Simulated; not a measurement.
# In8Ba2S6, a composed functional: a self-consistent calculation at fixed positions

Program: an electronic-structure code (development build), plane waves with its own PAW datasets. The cell is a known structure type with other elements put in, then strained and with its atoms displaced. It was generated, and needn't be a real material.

## Input

Lengths are in Å, energies in eV and positions fractional. Keys for the starting density, mixing and convergence are left out.

```yaml
crystal:
  lattice:
    - [4.298073, -0.020213, -0.015349]
    - [2.183561, -7.517317, -0.125808]
    - [0.039233, -0.176782, -11.470718]
  atoms:
    - { symbol: In, position: [0.11568, 0.788574, 0.462136] }
    - { symbol: In, position: [0.875708, 0.213749, 0.964816] }
    - { symbol: In, position: [0.878874, 0.221105, 0.532764] }
    - { symbol: In, position: [0.114348, 0.794818, 0.029705] }
    - { symbol: Ba, position: [0.232253, 0.52977, 0.752244] }
    - { symbol: Ba, position: [0.764595, 0.48209, 0.244276] }
    - { symbol: S, position: [0.056761, 0.869491, 0.262884] }
    - { symbol: S, position: [0.930468, 0.135461, 0.753042] }
    - { symbol: S, position: [0.667794, 0.709984, 0.546964] }
    - { symbol: S, position: [0.347838, 0.30195, 0.067992] }
    - { symbol: S, position: [0.378047, 0.318343, 0.430599] }
    - { symbol: S, position: [0.633962, 0.720918, 0.935001] }
    - { symbol: In, position: [0.515116, 0.987989, 0.618832] }
    - { symbol: In, position: [0.514779, 0.994525, 0.120158] }
    - { symbol: In, position: [0.488764, 0.979683, 0.377622] }
    - { symbol: In, position: [0.519684, 0.996827, 0.879444] }
kpoints:
  mp_grid: { grid: [5, 3, 2], shift: [0.5, 0.0, 0.0] }
magnetization:
  spin_polarized: false
scf:
  occupations: { method: fermi_dirac }
  lower_state_search: "off"
hamiltonian:
  pseudopotentials: { kind: paw }
  xc: { exchange: { pbe: 0.68, rpw86: 0.32 }, correlation: vwn5 }
basis:
  ecutwfc: 420
```

## Result

- Free energy: -62955.9835 eV per cell, -3934.7490 eV per atom (its zero depends on the PAW datasets)
- Energy extrapolated to zero smearing: -62955.8595 eV per cell
- Valence electrons: 160
- k-points at the start of the run: 16
- Spin: not polarised

Electrons near each atom are the smooth valence density's integral over a sphere (radii in Å: In 1.40, Ba 1.40, S 1.32). The spheres may overlap, only waves up to 11 Å⁻¹ are summed, and the values aren't ionic charges.

| Atom | Electrons |
|---|---|
| In 1 | 11.89 |
| In 2 | 11.69 |
| In 3 | 11.66 |
| In 4 | 11.75 |
| Ba 5 | 7.35 |
| Ba 6 | 7.36 |
| S 7 | 5.54 |
| S 8 | 5.44 |
| S 9 | 5.70 |
| S 10 | 5.55 |
| S 11 | 5.48 |
| S 12 | 5.74 |
| In 13 | 11.83 |
| In 14 | 11.81 |
| In 15 | 11.78 |
| In 16 | 11.97 |

Long-wave Fourier components of the smooth valence density, as its integral over the cell times exp(-iG·r), in electrons:

| h k l | d, Å | Re | Im |
|---|---|---|---|
| 0 0 1 | 11.466 | 0.04 | -0.99 |
| 0 1 0 | 7.504 | 42.5 | 3.60 |
| 0 1 1 | 6.370 | 9.00 | -1.20 |
| 0 1 -1 | 6.191 | -6.49 | -2.19 |
| 0 0 2 | 5.733 | 32.4 | 2.86 |
| 0 1 2 | 4.626 | 10.9 | 1.53 |
| 0 1 -2 | 4.489 | 15.2 | -0.08 |
| 1 1 0 | 4.142 | -7.60 | 0.97 |
| 1 0 0 | 4.122 | -11.4 | 3.62 |
| 1 1 1 | 3.914 | 0.56 | 1.72 |
| 1 0 -1 | 3.881 | 3.83 | 0.06 |
| 1 1 -1 | 3.877 | -0.96 | 1.52 |
| 1 0 1 | 3.876 | -4.32 | 1.22 |
| 0 0 3 | 3.822 | -0.46 | -0.49 |

This state isn't known to be the ground state.
